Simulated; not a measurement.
# ZrCoO2, r2SCAN: a self-consistent calculation at fixed positions

Program: an electronic-structure code (development build), plane waves with its own PAW datasets. The cell is a known structure type with other elements put in, at an estimated volume. It was generated, and needn't be a real material.

## Input

Lengths are in Å, energies in eV and positions fractional. Keys for the starting density, mixing and convergence are left out.

```yaml
crystal:
  lattice:
    - [3.69759868, 0.0, 0.0]
    - [0.0, 3.69759868, 0.0]
    - [0.0, 0.0, 3.18777544]
  atoms:
    - { symbol: Zr, position: [0.5, 0.5, 0.5] }
    - { symbol: Co, position: [0.0, 0.0, 0.0] }
    - { symbol: O, position: [0.5, 0.0, 0.0] }
    - { symbol: O, position: [0.0, 0.5, 0.0] }
kpoints:
  mp_grid: { grid: [5, 5, 6], shift: [0.0, 0.0, 0.5] }
magnetization:
  spin_polarized: false
scf:
  occupations: { method: cold, width: 0.0997 }
  lower_state_search: "off"
hamiltonian:
  pseudopotentials: { kind: paw }
  xc: r2scan
basis:
  ecutwfc: 500
```

## Result

- Free energy: -10465.6045 eV per cell, -2616.4011 eV per atom (its zero depends on the PAW datasets)
- Energy extrapolated to zero smearing: -10465.6046 eV per cell
- Valence electrons: 41
- k-points at the start of the run: 18
- Spin: not polarised

Electrons near each atom are the smooth valence density's integral over a sphere (radii in Å: Zr 1.40, Co 1.39, O 0.95). The spheres may overlap, only waves up to 11 Å⁻¹ are summed, and the values aren't ionic charges.

| Atom | Electrons |
|---|---|
| Zr 1 | 9.90 |
| Co 2 | 18.05 |
| O 3 | 5.82 |
| O 4 | 5.82 |

Long-wave Fourier components of the smooth valence density, as its integral over the cell times exp(-iG·r), in electrons:

| h k l | d, Å | Re | Im |
|---|---|---|---|
| 0 1 0 | 3.698 | 6.66 | 0.00 |
| 1 0 0 | 3.698 | 6.66 | 0.00 |
| 0 0 1 | 3.188 | 15.9 | 0.00 |
| 1 1 0 | 2.615 | 8.69 | 0.00 |
| 1 -1 0 | 2.615 | 8.69 | 0.00 |
| 0 1 1 | 2.414 | 15.4 | 0.00 |
| 0 1 -1 | 2.414 | 15.4 | 0.00 |
| 1 0 1 | 2.414 | 15.4 | 0.00 |
| 1 0 -1 | 2.414 | 15.4 | 0.00 |
| 1 1 1 | 2.022 | 0.34 | 0.00 |
| 1 1 -1 | 2.022 | 0.34 | 0.00 |
| 1 -1 1 | 2.022 | 0.34 | 0.00 |
| 1 -1 -1 | 2.022 | 0.34 | 0.00 |
| 0 2 0 | 1.849 | 17.2 | 0.00 |

This state isn't known to be the ground state.
